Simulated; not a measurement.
# Ru2S4, r2SCAN: a self-consistent calculation at fixed positions

Program: an electronic-structure code (development build), plane waves with its own PAW datasets. The cell is a known structure type with other elements put in, at an estimated volume. It was generated, and needn't be a real material.

## Input

Lengths are in Å, energies in eV and positions fractional. Keys for the starting density, mixing and convergence are left out.

```yaml
crystal:
  lattice:
    - [0.0, 3.5864518, 3.5864518]
    - [3.5864518, 0.0, 3.5864518]
    - [3.5864518, 3.5864518, 0.0]
  atoms:
    - { symbol: Ru, position: [0.0, 0.0, 0.0] }
    - { symbol: Ru, position: [0.25, 0.25, 0.25] }
    - { symbol: S, position: [0.625, 0.625, 0.625] }
    - { symbol: S, position: [0.125, 0.625, 0.625] }
    - { symbol: S, position: [0.625, 0.625, 0.125] }
    - { symbol: S, position: [0.625, 0.125, 0.625] }
kpoints:
  mp_grid: { grid: [4, 4, 4], shift: [0.0, 0.0, 0.0] }
magnetization:
  spin_polarized: false
scf:
  occupations: { method: fermi_dirac }
  lower_state_search: "off"
hamiltonian:
  pseudopotentials: { kind: paw }
  xc: r2scan
basis:
  ecutwfc: 500
```

## Result

- Free energy: -15394.6223 eV per cell, -2565.7704 eV per atom (its zero depends on the PAW datasets)
- Energy extrapolated to zero smearing: -15394.4868 eV per cell
- Valence electrons: 56
- k-points at the start of the run: 8
- Spin: not polarised

Electrons near each atom are the smooth valence density's integral over a sphere (radii in Å: Ru 1.40, S 1.32). The spheres may overlap, only waves up to 11 Å⁻¹ are summed, and the values aren't ionic charges.

| Atom | Electrons |
|---|---|
| Ru 1 | 14.72 |
| Ru 2 | 14.72 |
| S 3 | 5.28 |
| S 4 | 5.28 |
| S 5 | 5.28 |
| S 6 | 5.28 |

Long-wave Fourier components of the smooth valence density, as its integral over the cell times exp(-iG·r), in electrons:

| h k l | d, Å | Re | Im |
|---|---|---|---|
| 0 0 1 | 4.141 | 6.74 | -6.74 |
| 0 1 0 | 4.141 | 6.74 | -6.74 |
| 1 0 0 | 4.141 | 6.74 | -6.74 |
| 1 1 1 | 4.141 | 6.74 | 6.74 |
| 0 1 -1 | 2.536 | 16.2 | 0.00 |
| 1 0 -1 | 2.536 | 16.2 | 0.00 |
| 1 1 2 | 2.536 | 16.2 | 0.00 |
| 1 2 1 | 2.536 | 16.2 | 0.00 |
| 1 -1 0 | 2.536 | 16.2 | 0.00 |
| 2 1 1 | 2.536 | 16.2 | 0.00 |
| 0 1 2 | 2.163 | 8.13 | 8.13 |
| 0 2 1 | 2.163 | 8.13 | 8.13 |
| 1 0 2 | 2.163 | 8.13 | 8.13 |
| 1 1 -1 | 2.163 | 8.13 | -8.13 |

This state isn't known to be the ground state.
